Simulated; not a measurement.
# F6SnCu, BLYP: a self-consistent calculation at fixed positions

Program: an electronic-structure code (development build), plane waves with its own PAW datasets. The cell is strained, with displaced atoms. It was generated, and needn't be a real material.

## Input

Lengths are in Å, energies in eV and positions fractional. Keys for the starting density, mixing and convergence are left out.

```yaml
crystal:
  lattice:
    - [3.11399, 1.535654, 4.292475]
    - [-2.274606, 4.673584, -0.052293]
    - [-2.564971, 1.461007, 4.305277]
  atoms:
    - { symbol: F, position: [0.76446, 0.24778, 0.121809] }
    - { symbol: F, position: [0.25706, 0.767148, 0.863711] }
    - { symbol: F, position: [0.733427, 0.61509, 0.534476] }
    - { symbol: F, position: [0.25574, 0.389767, 0.484798] }
    - { symbol: Sn, position: [0.501462, 0.507877, 0.001284] }
    - { symbol: Cu, position: [0.999185, 0.000672, 0.997323] }
    - { symbol: F, position: [0.246428, 0.129727, 0.124208] }
    - { symbol: F, position: [0.75614, 0.86362, 0.874301] }
kpoints:
  mp_grid: { grid: [4, 4, 5], shift: [0.0, 0.5, 0.5] }
magnetization:
  spin_polarized: false
scf:
  occupations: { method: methfessel_paxton, width: 0.0773 }
  lower_state_search: "off"
hamiltonian:
  pseudopotentials: { kind: paw }
  xc: blyp
basis:
  ecutwfc: 420
```

## Result

- Free energy: -17539.5234 eV per cell, -2192.4404 eV per atom (its zero depends on the PAW datasets)
- Energy extrapolated to zero smearing: -17539.5219 eV per cell
- Valence electrons: 75
- k-points at the start of the run: 40
- Spin: not polarised

Electrons near each atom are the smooth valence density's integral over a sphere (radii in Å: F 0.96, Sn 1.40, Cu 1.40). The spheres may overlap, only waves up to 11 Å⁻¹ are summed, and the values aren't ionic charges.

| Atom | Electrons |
|---|---|
| F 1 | 6.70 |
| F 2 | 6.71 |
| F 3 | 6.70 |
| F 4 | 6.68 |
| Sn 5 | 12.55 |
| Cu 6 | 18.54 |
| F 7 | 6.69 |
| F 8 | 6.73 |

Long-wave Fourier components of the smooth valence density, as its integral over the cell times exp(-iG·r), in electrons:

| h k l | d, Å | Re | Im |
|---|---|---|---|
| 1 0 0 | 4.782 | 5.86 | 0.12 |
| 0 1 0 | 4.461 | 5.74 | 0.71 |
| 1 0 1 | 4.317 | 5.77 | 0.37 |
| 0 1 1 | 4.268 | 5.16 | 0.13 |
| 0 0 1 | 4.019 | 30.4 | 1.35 |
| 1 -1 0 | 3.790 | 30.5 | 0.92 |
| 1 1 1 | 3.753 | 29.9 | -1.51 |
| 1 1 0 | 2.907 | 18.4 | -1.89 |
| 1 -1 -1 | 2.814 | 15.7 | -0.50 |
| 2 0 1 | 2.744 | 17.1 | 0.96 |
| 1 -1 1 | 2.704 | 9.48 | 0.48 |
| 1 1 2 | 2.604 | 5.35 | 0.61 |
| 0 2 1 | 2.596 | 5.08 | -0.64 |
| 1 0 -1 | 2.519 | 8.77 | 0.76 |

This state isn't known to be the ground state.
